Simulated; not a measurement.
# Mn4Sn4Ir4, LDA: a self-consistent calculation at fixed positions

Program: an electronic-structure code (development build), plane waves with its own PAW datasets. The cell is strained, with displaced atoms. It was generated, and needn't be a real material.

## Input

Lengths are in Å, energies in eV and positions fractional. Keys for the starting density, mixing and convergence are left out.

```yaml
crystal:
  lattice:
    - [-3.183818, 3.125473, 6.080288]
    - [2.995745, -3.160802, 6.003915]
    - [3.158849, 3.212205, -0.05585]
  atoms:
    - { symbol: Mn, position: [0.004429, 0.999314, 0.011965], spin: -4.5 }
    - { symbol: Mn, position: [0.997287, 0.500673, 0.525165], spin: -4.5 }
    - { symbol: Mn, position: [0.500802, 0.99653, 0.52065], spin: -4.5 }
    - { symbol: Mn, position: [0.505251, 0.508384, 0.006943], spin: -4.5 }
    - { symbol: Sn, position: [0.128254, 0.131671, 0.482341] }
    - { symbol: Sn, position: [0.116379, 0.620581, 0.001508] }
    - { symbol: Sn, position: [0.638451, 0.119341, 0.995957] }
    - { symbol: Sn, position: [0.63077, 0.63112, 0.496748] }
    - { symbol: Ir, position: [0.232444, 0.275462, 0.002794], spin: 1.0 }
    - { symbol: Ir, position: [0.264777, 0.753294, 0.505597], spin: 1.0 }
    - { symbol: Ir, position: [0.751567, 0.249653, 0.501735], spin: 1.0 }
    - { symbol: Ir, position: [0.769434, 0.741172, 0.998478], spin: 1.0 }
kpoints:
  mp_grid: { grid: [3, 3, 4], shift: [0.5, 0.0, 0.5] }
magnetization:
  spin_polarized: true
scf:
  occupations: { method: fermi_dirac }
hamiltonian:
  pseudopotentials: { kind: paw }
  xc: lda
basis:
  ecutwfc: 420
```

## Result

- Free energy: -85529.4994 eV per cell, -7127.4583 eV per atom (its zero depends on the PAW datasets)
- Energy extrapolated to zero smearing: -85529.3674 eV per cell
- Valence electrons: 184
- k-points at the start of the run: 18
- Spin: collinear
- Total spin moment of the cell: about -0.1 μB

Electrons near each atom are the smooth valence density's integral over a sphere (radii in Å: Mn 1.40, Sn 1.40, Ir 1.40). The spheres may overlap, only waves up to 11 Å⁻¹ are summed, and the values aren't ionic charges. The spin moments are the program's own, from other spheres that don't overlap.

| Atom | Electrons | Spin moment, μB |
|---|---|---|
| Mn 1 | 14.15 | 3.55 |
| Mn 2 | 14.25 | 3.42 |
| Mn 3 | 14.15 | -3.53 |
| Mn 4 | 14.08 | -3.64 |
| Sn 5 | 12.61 | -0.01 |
| Sn 6 | 12.76 | -0.01 |
| Sn 7 | 12.55 | 0.02 |
| Sn 8 | 12.65 | 0.01 |
| Ir 9 | 15.92 | 0.09 |
| Ir 10 | 15.83 | 0.01 |
| Ir 11 | 15.86 | -0.02 |
| Ir 12 | 15.96 | 0.00 |

Long-wave Fourier components of the smooth valence density, as the integral over the cell of the density times exp(-iG·r), in electrons:

| h k l | d, Å | Re | Im |
|---|---|---|---|
| 1 0 0 | 7.181 | 3.70 | 1.76 |
| 0 1 0 | 7.059 | -2.91 | 1.36 |
| 1 1 0 | 6.040 | -2.14 | -1.94 |
| 0 0 1 | 4.503 | 0.26 | 1.38 |
| 1 -1 0 | 4.406 | -0.59 | 3.47 |
| 0 1 -1 | 3.847 | -1.77 | 1.57 |
| 1 0 -1 | 3.817 | 5.75 | 1.45 |
| 1 0 1 | 3.813 | 3.80 | -0.41 |
| 0 1 1 | 3.748 | -3.82 | -0.46 |
| 2 1 0 | 3.688 | -6.78 | 2.62 |
| 1 1 -1 | 3.656 | 1.04 | 43.5 |
| 1 2 0 | 3.638 | 4.91 | -0.19 |
| 2 0 0 | 3.591 | -1.75 | -35.5 |
| 1 1 1 | 3.567 | -1.41 | 34.9 |

This state isn't known to be the ground state.
